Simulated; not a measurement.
# Ru2Te4, a composed functional: a self-consistent calculation at fixed positions

Program: an electronic-structure code (development build), plane waves with its own PAW datasets. The cell is strained, with displaced atoms. It was generated, and needn't be a real material.

## Input

Lengths are in Å, energies in eV and positions fractional. Keys for the starting density, mixing and convergence are left out.

```yaml
crystal:
  lattice:
    - [5.24355, 0.000165, 0.039559]
    - [0.000199, 6.39982, 0.025552]
    - [0.029992, 0.016007, 4.070351]
  atoms:
    - { symbol: Ru, position: [0.993965, 0.997335, 0.011155] }
    - { symbol: Ru, position: [0.500714, 0.501293, 0.471044] }
    - { symbol: Te, position: [0.232825, 0.36069, 0.005319] }
    - { symbol: Te, position: [0.784385, 0.610397, 0.011589] }
    - { symbol: Te, position: [0.720868, 0.130381, 0.512542] }
    - { symbol: Te, position: [0.283152, 0.86719, 0.496527] }
kpoints:
  mp_grid: { grid: [2, 2, 3], shift: [0, 0, 0] }
magnetization:
  spin_polarized: false
scf:
  occupations: { method: cold, width: 0.0342 }
hamiltonian:
  pseudopotentials: { kind: paw }
  xc: { preset: r2scan0, exx: 0.223 }
basis:
  ecutwfc: 500
```

## Result

The hybrid ran on the mesh above. Its free energy and density were then corrected to a 4×3×5 mesh, by adding the change that an r2SCAN run showed between the two meshes.

- Free energy: -39760.6247 eV per cell, -6626.7708 eV per atom (its zero depends on the PAW datasets)
- Valence electrons: 96
- k-points at the start of the run: 8
- Spin: not polarised

Electrons near each atom are the smooth valence density's integral over a sphere (radii in Å: Ru 1.40, Te 1.40). The spheres may overlap, only waves up to 11 Å⁻¹ are summed, and the values aren't ionic charges.

| Atom | Electrons |
|---|---|
| Ru 1 | 15.32 |
| Ru 2 | 15.46 |
| Te 3 | 14.22 |
| Te 4 | 14.24 |
| Te 5 | 14.21 |
| Te 6 | 14.20 |

Long-wave Fourier components of the smooth valence density, as its integral over the cell times exp(-iG·r), in electrons:

| h k l | d, Å | Re | Im |
|---|---|---|---|
| 0 1 0 | 6.400 | -0.76 | -1.26 |
| 1 0 0 | 5.243 | -0.88 | 0.41 |
| 0 0 1 | 4.070 | 0.17 | -3.63 |
| 1 -1 0 | 4.056 | 17.7 | -1.24 |
| 1 1 0 | 4.056 | 19.0 | -0.26 |
| 0 1 1 | 3.447 | -6.19 | 1.05 |
| 0 1 -1 | 3.422 | -8.18 | -3.79 |
| 1 0 1 | 3.239 | 27.1 | 1.03 |
| 0 2 0 | 3.200 | 19.0 | 0.15 |
| 1 0 -1 | 3.192 | 27.9 | -0.76 |
| 1 1 1 | 2.897 | -26.1 | -1.17 |
| 1 -1 1 | 2.882 | 25.0 | -4.93 |
| 1 -1 -1 | 2.864 | 26.5 | 1.69 |
| 1 1 -1 | 2.849 | -23.9 | 1.46 |

This state isn't known to be the ground state.
